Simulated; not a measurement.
# O8Li2K4Cd2, PBE: a self-consistent calculation at fixed positions

Program: an electronic-structure code (development build), plane waves with its own PAW datasets. The cell is a known structure type with other elements put in, at an estimated volume. It was generated, and needn't be a real material.

## Input

Lengths are in Å, energies in eV and positions fractional. Keys for the starting density, mixing and convergence are left out.

```yaml
crystal:
  lattice:
    - [4.343213, 4.025227, 0.0]
    - [4.343213, -4.025227, 0.0]
    - [0.031404, 0.0, -7.823853]
  atoms:
    - { symbol: O, position: [0.0924, 0.0924, 0.8402] }
    - { symbol: O, position: [0.9076, 0.9076, 0.1598] }
    - { symbol: O, position: [0.2781, 0.2781, 0.5289] }
    - { symbol: O, position: [0.7219, 0.7219, 0.4711] }
    - { symbol: O, position: [0.2066, 0.564, 0.8283] }
    - { symbol: O, position: [0.436, 0.7934, 0.1717] }
    - { symbol: O, position: [0.7934, 0.436, 0.1717] }
    - { symbol: O, position: [0.564, 0.2066, 0.8283] }
    - { symbol: Li, position: [0.1751, 0.8249, 0.0] }
    - { symbol: Li, position: [0.8249, 0.1751, 0.0] }
    - { symbol: K, position: [0.2178, 0.7822, 0.5] }
    - { symbol: K, position: [0.7822, 0.2178, 0.5] }
    - { symbol: Cd, position: [0.7146, 0.7146, 0.2443] }
    - { symbol: Cd, position: [0.2854, 0.2854, 0.7557] }
    - { symbol: K, position: [0.2966, 0.2966, 0.1782] }
    - { symbol: K, position: [0.7034, 0.7034, 0.8218] }
kpoints:
  mp_grid: { grid: [3, 3, 3], shift: [0.0, 0.0, 0.5] }
magnetization:
  spin_polarized: false
scf:
  occupations: { method: fermi_dirac }
  lower_state_search: "off"
hamiltonian:
  pseudopotentials: { kind: paw }
  xc: pbe
basis:
  ecutwfc: 420
```

## Result

- Free energy: -27594.9113 eV per cell, -1724.6820 eV per atom (its zero depends on the PAW datasets)
- Energy extrapolated to zero smearing: -27594.6418 eV per cell
- Valence electrons: 130
- k-points at the start of the run: 10
- Spin: not polarised

Electrons near each atom are the smooth valence density's integral over a sphere (radii in Å: O 0.95, Li 1.40, K 1.40, Cd 1.40). The spheres may overlap, only waves up to 11 Å⁻¹ are summed, and the values aren't ionic charges.

| Atom | Electrons |
|---|---|
| O 1 | 5.65 |
| O 2 | 5.65 |
| O 3 | 5.65 |
| O 4 | 5.65 |
| O 5 | 5.65 |
| O 6 | 5.65 |
| O 7 | 5.65 |
| O 8 | 5.65 |
| Li 9 | 3.19 |
| Li 10 | 3.19 |
| K 11 | 7.83 |
| K 12 | 7.83 |
| Cd 13 | 20.82 |
| Cd 14 | 20.82 |
| K 15 | 7.82 |
| K 16 | 7.82 |

Long-wave Fourier components of the smooth valence density, as its integral over the cell times exp(-iG·r), in electrons:

| h k l | d, Å | Re | Im |
|---|---|---|---|
| 0 0 1 | 7.824 | 3.49 | 0.00 |
| 0 1 0 | 5.905 | -6.68 | 0.00 |
| 1 0 0 | 5.905 | -6.68 | 0.00 |
| 0 1 1 | 4.719 | 33.8 | 0.00 |
| 1 0 1 | 4.719 | 33.8 | 0.00 |
| 0 1 -1 | 4.707 | -32.1 | 0.00 |
| 1 0 -1 | 4.707 | -32.1 | 0.00 |
| 1 1 0 | 4.343 | -25.2 | 0.00 |
| 1 -1 0 | 4.025 | 37.3 | 0.00 |
| 0 0 2 | 3.912 | -27.7 | 0.00 |
| 1 1 1 | 3.804 | -18.0 | 0.00 |
| 1 1 -1 | 3.791 | 17.4 | 0.00 |
| 1 -1 1 | 3.579 | 4.01 | 0.00 |
| 1 -1 -1 | 3.579 | 4.01 | 0.00 |

This state isn't known to be the ground state.
